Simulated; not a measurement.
# B2Co3Ce, r2SCAN: a self-consistent calculation at fixed positions

Program: an electronic-structure code (development build), plane waves with its own PAW datasets. The cell is a known structure type with other elements put in, at an estimated volume. It was generated, and needn't be a real material.

## Input

Lengths are in Å, energies in eV and positions fractional. Keys for the starting density, mixing and convergence are left out.

```yaml
crystal:
  lattice:
    - [2.53325589, 4.38772479, 0.0]
    - [-2.53325589, 4.38772479, 0.0]
    - [0.0, 0.0, 3.17808479]
  atoms:
    - { symbol: B, position: [0.3333, 0.3334, 0.0] }
    - { symbol: B, position: [0.6666, 0.6667, 0.0] }
    - { symbol: Co, position: [0.5, 0.5, 0.5] }
    - { symbol: Co, position: [0.5, 0.0, 0.5] }
    - { symbol: Co, position: [0.0, 0.5, 0.5] }
    - { symbol: Ce, position: [0.0, 0.0, 0.0] }
kpoints:
  mp_grid: { grid: [4, 4, 6], shift: [0.0, 0.0, 0.0] }
magnetization:
  spin_polarized: false
scf:
  occupations: { method: fermi_dirac }
  lower_state_search: standard
hamiltonian:
  pseudopotentials: { kind: paw }
  xc: r2scan
basis:
  ecutwfc: 500
```

## Result

- Free energy: -22299.4558 eV per cell, -3716.5760 eV per atom (its zero depends on the PAW datasets)
- Energy extrapolated to zero smearing: -22299.3992 eV per cell
- Valence electrons: 69
- k-points at the start of the run: 28
- Spin: not polarised

Electrons near each atom are the smooth valence density's integral over a sphere (radii in Å: B 1.15, Co 1.39, Ce 1.40). The spheres may overlap, only waves up to 11 Å⁻¹ are summed, and the values aren't ionic charges.

| Atom | Electrons |
|---|---|
| B 1 | 2.82 |
| B 2 | 2.82 |
| Co 3 | 17.21 |
| Co 4 | 17.21 |
| Co 5 | 17.21 |
| Ce 6 | 9.46 |

Long-wave Fourier components of the smooth valence density, as its integral over the cell times exp(-iG·r), in electrons:

| h k l | d, Å | Re | Im |
|---|---|---|---|
| 0 1 0 | 4.388 | -9.33 | 0.00 |
| 1 0 0 | 4.388 | -9.33 | 0.00 |
| 1 1 0 | 4.388 | -9.33 | 0.00 |
| 0 0 1 | 3.178 | -31.0 | 0.00 |
| 0 1 1 | 2.574 | 13.8 | 0.00 |
| 0 1 -1 | 2.574 | 13.8 | 0.00 |
| 1 0 1 | 2.574 | 13.8 | 0.00 |
| 1 0 -1 | 2.574 | 13.8 | 0.00 |
| 1 1 1 | 2.574 | 13.8 | 0.00 |
| 1 1 -1 | 2.574 | 13.8 | 0.00 |
| 1 -1 0 | 2.533 | -6.44 | 0.00 |
| 1 2 0 | 2.533 | -6.44 | 0.00 |
| 2 1 0 | 2.533 | -6.44 | 0.00 |
| 0 2 0 | 2.194 | 32.3 | 0.00 |

This state isn't known to be the ground state.
